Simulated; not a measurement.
# Tl4W, a composed functional: a self-consistent calculation at fixed positions

Program: an electronic-structure code (development build), plane waves with its own PAW datasets. The cell is a known structure type with other elements put in, at an estimated volume. It was generated, and needn't be a real material.

## Input

Lengths are in Å, energies in eV and positions fractional. Keys for the starting density, mixing and convergence are left out.

```yaml
crystal:
  lattice:
    - [0.0, 0.0, 4.721313]
    - [3.807082, -3.807082, 2.360656]
    - [3.807082, 3.807082, -2.360656]
  atoms:
    - { symbol: Tl, position: [0.4, 0.8, 0.6] }
    - { symbol: Tl, position: [0.2, 0.4, 0.8] }
    - { symbol: Tl, position: [0.6, 0.2, 0.4] }
    - { symbol: Tl, position: [0.8, 0.6, 0.2] }
    - { symbol: W, position: [0.0, 0.0, 0.0] }
kpoints:
  mp_grid: { grid: [5, 4, 4], shift: [0.0, 0.0, 0.0] }
magnetization:
  spin_polarized: false
scf:
  occupations: { method: gaussian, width: 0.0836 }
  lower_state_search: "off"
hamiltonian:
  pseudopotentials: { kind: paw }
  xc: { exchange: { slater: 0.86, pbe: 0.14 }, correlation: pbe }
basis:
  ecutwfc: 420
```

## Result

- Free energy: -54509.6534 eV per cell, -10901.9307 eV per atom (its zero depends on the PAW datasets)
- Energy extrapolated to zero smearing: -54509.6458 eV per cell
- Valence electrons: 66
- k-points at the start of the run: 42
- Spin: not polarised

Electrons near each atom are the smooth valence density's integral over a sphere (radii in Å: Tl 1.40, W 1.40). The spheres may overlap, only waves up to 11 Å⁻¹ are summed, and the values aren't ionic charges.

| Atom | Electrons |
|---|---|
| Tl 1 | 11.21 |
| Tl 2 | 11.21 |
| Tl 3 | 11.21 |
| Tl 4 | 11.21 |
| W 5 | 11.81 |

Long-wave Fourier components of the smooth valence density, as its integral over the cell times exp(-iG·r), in electrons:

| h k l | d, Å | Re | Im |
|---|---|---|---|
| 0 1 0 | 5.384 | 0.79 | 0.00 |
| 0 0 1 | 5.384 | 0.79 | 0.00 |
| 1 0 0 | 4.013 | 0.57 | 0.00 |
| 1 1 0 | 4.013 | 0.58 | 0.00 |
| 1 0 -1 | 4.013 | 0.58 | 0.00 |
| 1 1 -1 | 4.013 | 0.58 | 0.00 |
| 0 1 1 | 3.807 | 0.51 | 0.00 |
| 0 1 -1 | 3.807 | 0.50 | 0.00 |
| 1 0 1 | 2.762 | 31.4 | 0.00 |
| 1 1 1 | 2.762 | 0.20 | 0.00 |
| 1 2 0 | 2.762 | 31.4 | 0.00 |
| 1 -1 0 | 2.762 | 0.20 | 0.00 |
| 1 -1 -1 | 2.762 | 31.4 | 0.00 |
| 1 0 -2 | 2.762 | 0.20 | 0.00 |

This state isn't known to be the ground state.
